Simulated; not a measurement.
# Be8B2, HSE06: a self-consistent calculation at fixed positions

Program: an electronic-structure code (development build), plane waves with its own PAW datasets. The cell is strained, with displaced atoms. It was generated, and needn't be a real material.

## Input

Lengths are in Å, energies in eV and positions fractional. Keys for the starting density, mixing and convergence are left out.

```yaml
crystal:
  lattice:
    - [3.26997, 0.046725, -0.082832]
    - [0.046725, 3.328838, 0.087886]
    - [-0.173335, 0.183911, 6.756173]
  atoms:
    - { symbol: Be, position: [0.981615, 0.945731, 0.986145] }
    - { symbol: Be, position: [0.540825, 0.439742, 0.020916] }
    - { symbol: Be, position: [0.970208, 0.497953, 0.497667] }
    - { symbol: Be, position: [0.476188, 0.032411, 0.511683] }
    - { symbol: B, position: [0.031048, 0.478227, 0.207018] }
    - { symbol: B, position: [0.473822, 0.960893, 0.845524] }
    - { symbol: Be, position: [0.036042, 0.035129, 0.282939] }
    - { symbol: Be, position: [0.470293, 0.54123, 0.322126] }
    - { symbol: Be, position: [0.50451, 0.567642, 0.715299] }
    - { symbol: Be, position: [0.926981, 0.035388, 0.682829] }
kpoints:
  mp_grid: { grid: [4, 4, 2], shift: [0, 0, 0] }
magnetization:
  spin_polarized: false
scf:
  occupations: { method: fermi_dirac }
hamiltonian:
  pseudopotentials: { kind: paw }
  xc: hse06
basis:
  ecutwfc: 420
```

## Result

The hybrid ran on the mesh above. Its free energy and density were then corrected to a 6×5×3 mesh, by adding the change that a PBE run showed between the two meshes.

- Free energy: -1051.7572 eV per cell, -105.1757 eV per atom (its zero depends on the PAW datasets)
- Valence electrons: 22
- k-points at the start of the run: 20
- Spin: not polarised

Electrons near each atom are the smooth valence density's integral over a sphere (radii in Å: Be 1.31, B 1.15). The spheres may overlap, only waves up to 11 Å⁻¹ are summed, and the values aren't ionic charges.

| Atom | Electrons |
|---|---|
| Be 1 | 2.61 |
| Be 2 | 2.47 |
| Be 3 | 2.77 |
| Be 4 | 2.70 |
| B 5 | 3.51 |
| B 6 | 3.35 |
| Be 7 | 3.06 |
| Be 8 | 3.08 |
| Be 9 | 2.85 |
| Be 10 | 2.85 |

Long-wave Fourier components of the smooth valence density, as its integral over the cell times exp(-iG·r), in electrons:

| h k l | d, Å | Re | Im |
|---|---|---|---|
| 0 0 1 | 6.742 | 0.10 | -0.33 |
| 0 0 2 | 3.371 | -1.50 | 0.58 |
| 0 1 0 | 3.324 | 0.00 | 0.19 |
| 1 0 0 | 3.266 | -0.05 | -0.24 |
| 0 1 1 | 3.048 | -0.24 | 3.18 |
| 1 0 -1 | 3.001 | 0.30 | 2.66 |
| 0 1 -1 | 2.919 | 1.17 | -2.47 |
| 1 0 1 | 2.881 | -0.99 | -2.61 |
| 0 1 2 | 2.434 | 0.09 | 1.11 |
| 1 0 -2 | 2.409 | -0.82 | 1.92 |
| 1 1 0 | 2.366 | -0.79 | -0.50 |
| 0 1 -2 | 2.305 | 0.82 | -1.15 |
| 1 -1 0 | 2.295 | -0.88 | 0.60 |
| 1 0 2 | 2.287 | -0.17 | -0.90 |

This state isn't known to be the ground state.
